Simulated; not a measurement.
# Lu2O6Co2, a composed functional: a self-consistent calculation at fixed positions

Program: an electronic-structure code (development build), plane waves with its own PAW datasets. The cell is a known structure type with other elements put in, at an estimated volume. It was generated, and needn't be a real material. It carries a charge of -2 e.

## Input

Lengths are in Å, energies in eV and positions fractional. Keys for the starting density, mixing and convergence are left out.

```yaml
crystal:
  lattice:
    - [5.20857073, 0.0, 0.0]
    - [2.52595583, 4.55508105, 0.0]
    - [2.52595583, 1.48760569, 4.30532019]
  atoms:
    - { symbol: Lu, position: [0.25, 0.25, 0.25] }
    - { symbol: Lu, position: [0.75, 0.75, 0.75] }
    - { symbol: O, position: [0.1978, 0.3021, 0.75] }
    - { symbol: O, position: [0.75, 0.1978, 0.3021] }
    - { symbol: O, position: [0.3021, 0.75, 0.1978] }
    - { symbol: O, position: [0.8022, 0.6979, 0.25] }
    - { symbol: O, position: [0.25, 0.8022, 0.6979] }
    - { symbol: O, position: [0.6979, 0.25, 0.8022] }
    - { symbol: Co, position: [0.0, 0.0, 0.0] }
    - { symbol: Co, position: [0.5, 0.5, 0.5] }
kpoints:
  mp_grid: { grid: [4, 4, 4], shift: [0.0, 0.0, 0.0] }
magnetization:
  spin_polarized: false
scf:
  occupations: { method: gaussian, width: 0.0243 }
  lower_state_search: "off"
hamiltonian:
  pseudopotentials: { kind: paw }
  xc: { exchange: { pbe: 0.39, rpw86: 0.61 }, correlation: pbesol }
total_charge: -2
basis:
  ecutwfc: 420
```

## Result

- Free energy: -43278.5165 eV per cell, -4327.8516 eV per atom (its zero depends on the PAW datasets)
- Energy extrapolated to zero smearing: -43278.5135 eV per cell
- Valence electrons: 122
- k-points at the start of the run: 14
- Spin: not polarised

Electrons near each atom are the smooth valence density's integral over a sphere (radii in Å: Lu 1.40, O 0.95, Co 1.39). The spheres may overlap, only waves up to 11 Å⁻¹ are summed, and the values aren't ionic charges.

| Atom | Electrons |
|---|---|
| Lu 1 | 22.96 |
| Lu 2 | 22.96 |
| O 3 | 5.83 |
| O 4 | 5.83 |
| O 5 | 5.83 |
| O 6 | 5.83 |
| O 7 | 5.83 |
| O 8 | 5.83 |
| Co 9 | 18.65 |
| Co 10 | 18.64 |

Long-wave Fourier components of the smooth valence density, as the integral over the cell of the density times exp(-iG·r), in electrons:

| h k l | d, Å | Re | Im |
|---|---|---|---|
| 1 0 1 | 3.710 | -1.53 | 0.00 |
| 1 1 0 | 3.710 | -1.53 | 0.00 |
| 0 1 1 | 3.710 | -1.53 | 0.00 |
| 1 -1 0 | 2.643 | 46.2 | 0.00 |
| 0 1 -1 | 2.643 | 46.2 | 0.00 |
| 1 0 -1 | 2.643 | 46.2 | 0.00 |
| 1 2 1 | 2.604 | 47.5 | 0.00 |
| 2 1 1 | 2.604 | 47.5 | 0.00 |
| 1 1 2 | 2.604 | 47.5 | 0.00 |
| 0 2 1 | 2.240 | -8.95 | 0.00 |
| 1 2 0 | 2.240 | 8.95 | 0.00 |
| 2 0 1 | 2.240 | 8.95 | 0.00 |
| 0 1 2 | 2.240 | 8.95 | 0.00 |
| 1 0 2 | 2.240 | -8.95 | 0.00 |

This state isn't known to be the ground state. Spin polarisation was switched off, and a magnetic state may lie much lower.
